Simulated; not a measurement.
# Na2N4P2, a composed functional: a self-consistent calculation at fixed positions

Program: an electronic-structure code (development build), plane waves with its own PAW datasets. The cell is disordered. It was generated, and needn't be a real material.

## Input

Lengths are in Å, energies in eV and positions fractional. Keys for the starting density, mixing and convergence are left out.

```yaml
crystal:
  lattice:
    - [3.999102, 0.302075, 0.325878]
    - [-0.220953, 4.666245, 0.420796]
    - [0.00279, 0.010789, 5.188736]
  atoms:
    - { symbol: Na, position: [0.445137, 0.931118, 0.394553] }
    - { symbol: Na, position: [0.66728, 0.373265, 0.741853] }
    - { symbol: "N", position: [0.174081, 0.094487, 0.782094] }
    - { symbol: "N", position: [0.719517, 0.50042, 0.249766] }
    - { symbol: "N", position: [0.15418, 0.649147, 0.767739] }
    - { symbol: "N", position: [0.129908, 0.500375, 0.434547] }
    - { symbol: P, position: [0.149268, 0.329569, 0.090194] }
    - { symbol: P, position: [0.978926, 0.840846, 0.085177] }
kpoints:
  mp_grid: { grid: [5, 4, 4], shift: [0.0, 0.5, 0.5] }
magnetization:
  spin_polarized: false
scf:
  occupations: { method: cold, width: 0.1482 }
  lower_state_search: "off"
hamiltonian:
  pseudopotentials: { kind: paw }
  xc: { exchange: { pbe: 0.82, rpbe: 0.18 }, correlation: lyp }
basis:
  ecutwfc: 420
```

## Result

- Free energy: -6019.1432 eV per cell, -752.3929 eV per atom (its zero depends on the PAW datasets)
- Energy extrapolated to zero smearing: -6019.1402 eV per cell
- Valence electrons: 48
- k-points at the start of the run: 40
- Spin: not polarised

Electrons near each atom are the smooth valence density's integral over a sphere (radii in Å: Na 1.40, N 1.02, P 1.39). The spheres may overlap, only waves up to 11 Å⁻¹ are summed, and the values aren't ionic charges.

| Atom | Electrons |
|---|---|
| Na 1 | 8.55 |
| Na 2 | 8.58 |
| N 3 | 4.66 |
| N 4 | 4.64 |
| N 5 | 4.62 |
| N 6 | 4.52 |
| P 7 | 4.94 |
| P 8 | 4.89 |

Long-wave Fourier components of the smooth valence density, as the integral over the cell of the density times exp(-iG·r), in electrons:

| h k l | d, Å | Re | Im |
|---|---|---|---|
| 0 0 1 | 5.151 | -3.42 | 2.00 |
| 0 1 0 | 4.669 | -5.62 | -1.38 |
| 1 0 0 | 4.009 | -0.32 | -3.85 |
| 0 1 1 | 3.624 | 5.10 | -5.13 |
| 0 1 -1 | 3.315 | -6.71 | 0.81 |
| 1 0 1 | 3.292 | 6.68 | 4.09 |
| 1 1 0 | 3.084 | -0.09 | -6.22 |
| 1 0 -1 | 3.049 | 5.65 | -0.42 |
| 1 -1 0 | 3.000 | -8.48 | -8.01 |
| 1 1 1 | 2.798 | 2.03 | 12.6 |
| 1 -1 1 | 2.595 | 13.8 | -0.94 |
| 1 -1 -1 | 2.591 | 2.31 | -3.36 |
| 0 0 2 | 2.575 | -10.3 | 7.18 |
| 1 1 -1 | 2.517 | 6.82 | -7.53 |

This state isn't known to be the ground state.
